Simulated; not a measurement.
# Li2O8P2Ni2, r2SCAN: a self-consistent calculation at fixed positions

Program: an electronic-structure code (development build), plane waves with its own PAW datasets. The cell matches entry 7222396 of the Crystallography Open Database, at 0.987 times its volume per atom.

## Input

Lengths are in Å, energies in eV and positions fractional. Keys for the starting density, mixing and convergence are left out.

```yaml
crystal:
  lattice:
    - [2.667034, 4.04545, 0.0]
    - [2.667034, -4.04545, 0.0]
    - [0.0, 0.0, -6.096746]
  atoms:
    - { symbol: Li, position: [0.675, 0.325, 0.75] }
    - { symbol: Li, position: [0.325, 0.675, 0.25] }
    - { symbol: O, position: [0.246, 0.754, 0.956] }
    - { symbol: O, position: [0.754, 0.246, 0.456] }
    - { symbol: O, position: [0.754, 0.246, 0.044] }
    - { symbol: O, position: [0.246, 0.754, 0.544] }
    - { symbol: P, position: [0.3504, 0.6496, 0.75] }
    - { symbol: P, position: [0.6496, 0.3504, 0.25] }
    - { symbol: O, position: [0.693, 0.761, 0.75] }
    - { symbol: O, position: [0.307, 0.239, 0.25] }
    - { symbol: O, position: [0.761, 0.693, 0.25] }
    - { symbol: O, position: [0.239, 0.307, 0.75] }
    - { symbol: Ni, position: [0.0, 0.0, 0.0] }
    - { symbol: Ni, position: [0.0, 0.0, 0.5] }
kpoints:
  mp_grid: { grid: [4, 4, 3], shift: [0.0, 0.0, 0.5] }
magnetization:
  spin_polarized: false
scf:
  occupations: { method: fermi_dirac }
  lower_state_search: "off"
hamiltonian:
  pseudopotentials: { kind: paw }
  xc: r2scan
basis:
  ecutwfc: 500
```

## Result

- Free energy: -18173.9455 eV per cell, -1298.1390 eV per atom (its zero depends on the PAW datasets)
- Energy extrapolated to zero smearing: -18173.7825 eV per cell
- Valence electrons: 100
- k-points at the start of the run: 14
- Spin: not polarised

Electrons near each atom are the smooth valence density's integral over a sphere (radii in Å: Li 1.40, O 0.95, P 1.39, Ni 1.38). The spheres may overlap, only waves up to 11 Å⁻¹ are summed, and the values aren't ionic charges.

| Atom | Electrons |
|---|---|
| Li 1 | 3.56 |
| Li 2 | 3.56 |
| O 3 | 5.98 |
| O 4 | 5.98 |
| O 5 | 5.98 |
| O 6 | 5.98 |
| P 7 | 10.20 |
| P 8 | 10.20 |
| O 9 | 5.95 |
| O 10 | 5.95 |
| O 11 | 5.95 |
| O 12 | 5.95 |
| Ni 13 | 17.55 |
| Ni 14 | 17.55 |

Long-wave Fourier components of the smooth valence density, as its integral over the cell times exp(-iG·r), in electrons:

| h k l | d, Å | Re | Im |
|---|---|---|---|
| 0 1 0 | 4.453 | 23.1 | 0.00 |
| 1 0 0 | 4.453 | 23.1 | 0.00 |
| 1 -1 0 | 4.045 | 24.1 | 0.00 |
| 0 1 1 | 3.596 | -5.83 | 0.00 |
| 0 1 -1 | 3.596 | 5.83 | 0.00 |
| 1 0 1 | 3.596 | 5.83 | 0.00 |
| 1 0 -1 | 3.596 | -5.83 | 0.00 |
| 1 -1 1 | 3.371 | -8.09 | 0.00 |
| 1 -1 -1 | 3.371 | 8.09 | 0.00 |
| 0 0 2 | 3.048 | 17.8 | 0.00 |
| 1 1 0 | 2.667 | 31.9 | 0.00 |
| 0 1 2 | 2.515 | 30.0 | 0.00 |
| 0 1 -2 | 2.515 | 30.0 | 0.00 |
| 1 0 2 | 2.515 | 30.0 | 0.00 |

This state isn't known to be the ground state.
